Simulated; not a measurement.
# C4B4Tb2, PBE: a self-consistent calculation at fixed positions

Program: an electronic-structure code (development build), plane waves with its own PAW datasets. The cell matches entry 1526163 of the Crystallography Open Database, at 1.013 times its volume per atom.

## Input

Lengths are in Å, energies in eV and positions fractional. Keys for the starting density, mixing and convergence are left out.

```yaml
crystal:
  lattice:
    - [5.377986, 0.0, 0.0]
    - [0.0, 5.377986, 0.0]
    - [0.0, 0.0, 3.604205]
  atoms:
    - { symbol: C, position: [0.1626, 0.6626, 0.5] }
    - { symbol: C, position: [0.3374, 0.1626, 0.5] }
    - { symbol: C, position: [0.8374, 0.3374, 0.5] }
    - { symbol: C, position: [0.6626, 0.8374, 0.5] }
    - { symbol: B, position: [0.3622, 0.8622, 0.5] }
    - { symbol: B, position: [0.1378, 0.3622, 0.5] }
    - { symbol: B, position: [0.6378, 0.1378, 0.5] }
    - { symbol: B, position: [0.8622, 0.6378, 0.5] }
    - { symbol: Tb, position: [0.0, 0.0, 0.0] }
    - { symbol: Tb, position: [0.5, 0.5, 0.0] }
kpoints:
  mp_grid: { grid: [4, 4, 5], shift: [0.0, 0.0, 0.0] }
magnetization:
  spin_polarized: false
scf:
  occupations: { method: fermi_dirac }
  lower_state_search: "off"
hamiltonian:
  pseudopotentials: { kind: paw }
  xc: pbe
basis:
  ecutwfc: 420
```

## Result

- Free energy: -21509.3379 eV per cell, -2150.9338 eV per atom (its zero depends on the PAW datasets)
- Energy extrapolated to zero smearing: -21508.5744 eV per cell
- Valence electrons: 66
- k-points at the start of the run: 18
- Spin: not polarised

Electrons near each atom are the smooth valence density's integral over a sphere (radii in Å: C 1.06, B 1.15, Tb 1.40). The spheres may overlap, only waves up to 11 Å⁻¹ are summed, and the values aren't ionic charges.

| Atom | Electrons |
|---|---|
| C 1 | 4.28 |
| C 2 | 4.28 |
| C 3 | 4.28 |
| C 4 | 4.28 |
| B 5 | 3.76 |
| B 6 | 3.76 |
| B 7 | 3.76 |
| B 8 | 3.76 |
| Tb 9 | 16.97 |
| Tb 10 | 16.97 |

Long-wave Fourier components of the smooth valence density, as its integral over the cell times exp(-iG·r), in electrons:

| h k l | d, Å | Re | Im |
|---|---|---|---|
| 1 1 0 | 3.803 | 21.0 | 0.00 |
| 1 -1 0 | 3.803 | 21.0 | 0.00 |
| 0 0 1 | 3.604 | 8.13 | 0.00 |
| 0 2 0 | 2.689 | 16.4 | 0.00 |
| 2 0 0 | 2.689 | 16.4 | 0.00 |
| 1 1 1 | 2.616 | 24.8 | 0.00 |
| 1 1 -1 | 2.616 | 24.8 | 0.00 |
| 1 -1 1 | 2.616 | 24.8 | 0.00 |
| 1 -1 -1 | 2.616 | 24.8 | 0.00 |
| 1 2 0 | 2.405 | -2.85 | 0.00 |
| 1 -2 0 | 2.405 | 2.85 | 0.00 |
| 2 1 0 | 2.405 | 2.85 | 0.00 |
| 2 -1 0 | 2.405 | -2.85 | 0.00 |
| 0 2 1 | 2.155 | 20.3 | 0.00 |

This state isn't known to be the ground state.
